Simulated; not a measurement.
# Cs2Au2, r2SCAN: a self-consistent calculation at fixed positions

Program: an electronic-structure code (development build), plane waves with its own PAW datasets. The cell is strained, with displaced atoms. It was generated, and needn't be a real material.

## Input

Lengths are in Å, energies in eV and positions fractional. Keys for the starting density, mixing and convergence are left out.

```yaml
crystal:
  lattice:
    - [4.322951, 0.059093, -4.372414]
    - [0.047012, 4.256388, -0.012081]
    - [4.209021, 0.034931, 4.258485]
  atoms:
    - { symbol: Cs, position: [0.992533, 0.49081, 0.554018] }
    - { symbol: Cs, position: [0.481681, 0.560093, 0.037979] }
    - { symbol: Au, position: [0.949697, 0.02651, 0.948739] }
    - { symbol: Au, position: [0.499498, 0.059661, 0.533193] }
kpoints:
  mp_grid: { grid: [3, 4, 3], shift: [0.0, 0.5, 0.0] }
magnetization:
  spin_polarized: false
scf:
  occupations: { method: fermi_dirac }
  lower_state_search: "off"
hamiltonian:
  pseudopotentials: { kind: paw }
  xc: r2scan
basis:
  ecutwfc: 500
```

## Result

- Free energy: -37700.0258 eV per cell, -9425.0065 eV per atom (its zero depends on the PAW datasets)
- Energy extrapolated to zero smearing: -37700.0258 eV per cell
- Valence electrons: 56
- k-points at the start of the run: 18
- Spin: not polarised

Electrons near each atom are the smooth valence density's integral over a sphere (radii in Å: Cs 1.40, Au 1.40). The spheres may overlap, only waves up to 11 Å⁻¹ are summed, and the values aren't ionic charges.

| Atom | Electrons |
|---|---|
| Cs 1 | 6.71 |
| Cs 2 | 6.69 |
| Au 3 | 17.83 |
| Au 4 | 17.80 |

Long-wave Fourier components of the smooth valence density, as its integral over the cell times exp(-iG·r), in electrons:

| h k l | d, Å | Re | Im |
|---|---|---|---|
| 1 0 0 | 6.147 | -0.80 | 4.76 |
| 0 0 1 | 5.987 | -0.33 | 9.45 |
| 1 0 -1 | 4.314 | 20.4 | -0.57 |
| 1 0 1 | 4.264 | 17.0 | 7.91 |
| 0 1 0 | 4.256 | 19.1 | -6.40 |
| 1 1 0 | 3.531 | 0.66 | 5.43 |
| 0 1 1 | 3.488 | 2.61 | 10.6 |
| 1 -1 0 | 3.467 | -1.02 | 3.10 |
| 0 1 -1 | 3.449 | -1.61 | -2.00 |
| 2 0 0 | 3.074 | 28.0 | 8.22 |
| 1 1 1 | 3.046 | 26.4 | -3.30 |
| 1 1 -1 | 3.038 | 29.4 | -2.78 |
| 1 -1 -1 | 3.022 | 26.7 | 11.5 |
| 0 0 2 | 2.993 | 25.1 | -0.89 |

This state isn't known to be the ground state.
